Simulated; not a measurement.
# PbAs2K4, BLYP: a self-consistent calculation at fixed positions

Program: an electronic-structure code (development build), plane waves with its own PAW datasets. The cell is a known structure type with other elements put in, then strained and with its atoms displaced. It was generated, and needn't be a real material.

## Input

Lengths are in Å, energies in eV and positions fractional. Keys for the starting density, mixing and convergence are left out.

```yaml
crystal:
  lattice:
    - [2.877069, 4.950579, -0.028402]
    - [-2.806326, 4.909736, -0.030239]
    - [-2.826964, 1.568724, 9.056044]
  atoms:
    - { symbol: Pb, position: [0.018221, 0.006609, 0.974569] }
    - { symbol: As, position: [0.065959, 0.819519, 0.276897] }
    - { symbol: As, position: [0.918942, 0.130848, 0.743882] }
    - { symbol: K, position: [0.358891, 0.255754, 0.166157] }
    - { symbol: K, position: [0.613376, 0.7672, 0.81449] }
    - { symbol: K, position: [0.236978, 0.532816, 0.656735] }
    - { symbol: K, position: [0.845813, 0.41097, 0.399048] }
kpoints:
  mp_grid: { grid: [4, 4, 2], shift: [0.5, 0.0, 0.0] }
magnetization:
  spin_polarized: false
scf:
  occupations: { method: fermi_dirac }
  lower_state_search: "off"
hamiltonian:
  pseudopotentials: { kind: paw }
  xc: blyp
basis:
  ecutwfc: 420
```

## Result

- Free energy: -27841.4288 eV per cell, -3977.3470 eV per atom (its zero depends on the PAW datasets)
- Energy extrapolated to zero smearing: -27841.3451 eV per cell
- Valence electrons: 80
- k-points at the start of the run: 16
- Spin: not polarised

Electrons near each atom are the smooth valence density's integral over a sphere (radii in Å: Pb 1.40, As 1.40, K 1.40). The spheres may overlap, only waves up to 11 Å⁻¹ are summed, and the values aren't ionic charges.

| Atom | Electrons |
|---|---|
| Pb 1 | 12.48 |
| As 2 | 13.93 |
| As 3 | 14.58 |
| K 4 | 7.85 |
| K 5 | 7.87 |
| K 6 | 7.85 |
| K 7 | 7.86 |

Long-wave Fourier components of the smooth valence density, as its integral over the cell times exp(-iG·r), in electrons:

| h k l | d, Å | Re | Im |
|---|---|---|---|
| 0 0 1 | 9.066 | 5.97 | 4.52 |
| 1 0 0 | 4.870 | 28.6 | -2.14 |
| 1 1 0 | 4.861 | 22.9 | 2.64 |
| 0 1 1 | 4.810 | 23.3 | 3.19 |
| 1 0 -1 | 4.663 | 11.1 | -0.80 |
| 1 1 1 | 4.617 | 14.2 | 4.21 |
| 0 1 0 | 4.614 | 12.6 | -0.52 |
| 0 0 2 | 4.533 | -23.1 | 5.66 |
| 1 1 -1 | 4.014 | -7.31 | -5.45 |
| 1 0 1 | 3.994 | -9.92 | -3.54 |
| 0 1 2 | 3.959 | -13.0 | 0.73 |
| 1 0 -2 | 3.673 | 8.90 | -7.13 |
| 0 1 -1 | 3.650 | 9.77 | -3.94 |
| 1 1 2 | 3.631 | 9.18 | -3.52 |

This state isn't known to be the ground state.
